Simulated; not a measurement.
# LaSb2F4I, r2SCAN: a self-consistent calculation at fixed positions

Program: an electronic-structure code (development build), plane waves with its own PAW datasets. The cell is a known structure type with other elements put in, then strained and with its atoms displaced. It was generated, and needn't be a real material.

## Input

Lengths are in Å, energies in eV and positions fractional. Keys for the starting density, mixing and convergence are left out.

```yaml
crystal:
  lattice:
    - [3.977066, -0.103409, 0.055017]
    - [-0.103409, 3.971458, -0.05266]
    - [0.132777, -0.127089, 9.663985]
  atoms:
    - { symbol: La, position: [0.995555, 0.027204, 0.000507] }
    - { symbol: Sb, position: [0.524231, 0.525169, 0.743206] }
    - { symbol: Sb, position: [0.527005, 0.489274, 0.251096] }
    - { symbol: F, position: [0.478057, 0.016365, 0.848123] }
    - { symbol: F, position: [0.0442, 0.533005, 0.845758] }
    - { symbol: F, position: [0.525785, 0.987565, 0.140176] }
    - { symbol: F, position: [0.965755, 0.473244, 0.162537] }
    - { symbol: I, position: [0.041131, 0.013566, 0.50712] }
kpoints:
  mp_grid: { grid: [5, 5, 2], shift: [0.5, 0.0, 0.5] }
magnetization:
  spin_polarized: false
scf:
  occupations: { method: fermi_dirac }
  lower_state_search: "off"
hamiltonian:
  pseudopotentials: { kind: paw }
  xc: r2scan
basis:
  ecutwfc: 500
```

## Result

- Free energy: -30030.1933 eV per cell, -3753.7742 eV per atom (its zero depends on the PAW datasets)
- Energy extrapolated to zero smearing: -30030.1315 eV per cell
- Valence electrons: 86
- k-points at the start of the run: 25
- Spin: not polarised

Electrons near each atom are the smooth valence density's integral over a sphere (radii in Å: La 1.40, Sb 1.40, F 0.96, I 1.40). The spheres may overlap, only waves up to 11 Å⁻¹ are summed, and the values aren't ionic charges.

| Atom | Electrons |
|---|---|
| La 1 | 8.24 |
| Sb 2 | 12.99 |
| Sb 3 | 13.19 |
| F 4 | 6.80 |
| F 5 | 6.80 |
| F 6 | 6.82 |
| F 7 | 6.86 |
| I 8 | 15.04 |

Long-wave Fourier components of the smooth valence density, as its integral over the cell times exp(-iG·r), in electrons:

| h k l | d, Å | Re | Im |
|---|---|---|---|
| 0 0 1 | 9.659 | 8.60 | 0.78 |
| 0 0 2 | 4.829 | -11.0 | -2.05 |
| 1 0 0 | 3.972 | -3.85 | 0.20 |
| 0 1 0 | 3.966 | -3.18 | -1.01 |
| 1 0 1 | 3.708 | -2.51 | 2.99 |
| 0 1 -1 | 3.702 | -2.00 | -0.97 |
| 1 0 -1 | 3.640 | -10.6 | 2.89 |
| 0 1 1 | 3.637 | -8.51 | 1.19 |
| 0 0 3 | 3.220 | -25.9 | 1.22 |
| 1 0 2 | 3.108 | 34.3 | -5.22 |
| 0 1 -2 | 3.104 | 34.8 | -1.57 |
| 1 0 -2 | 3.029 | 26.1 | -5.25 |
| 0 1 2 | 3.028 | 32.2 | -2.97 |
| 1 -1 0 | 2.882 | 9.41 | -2.77 |

This state isn't known to be the ground state.
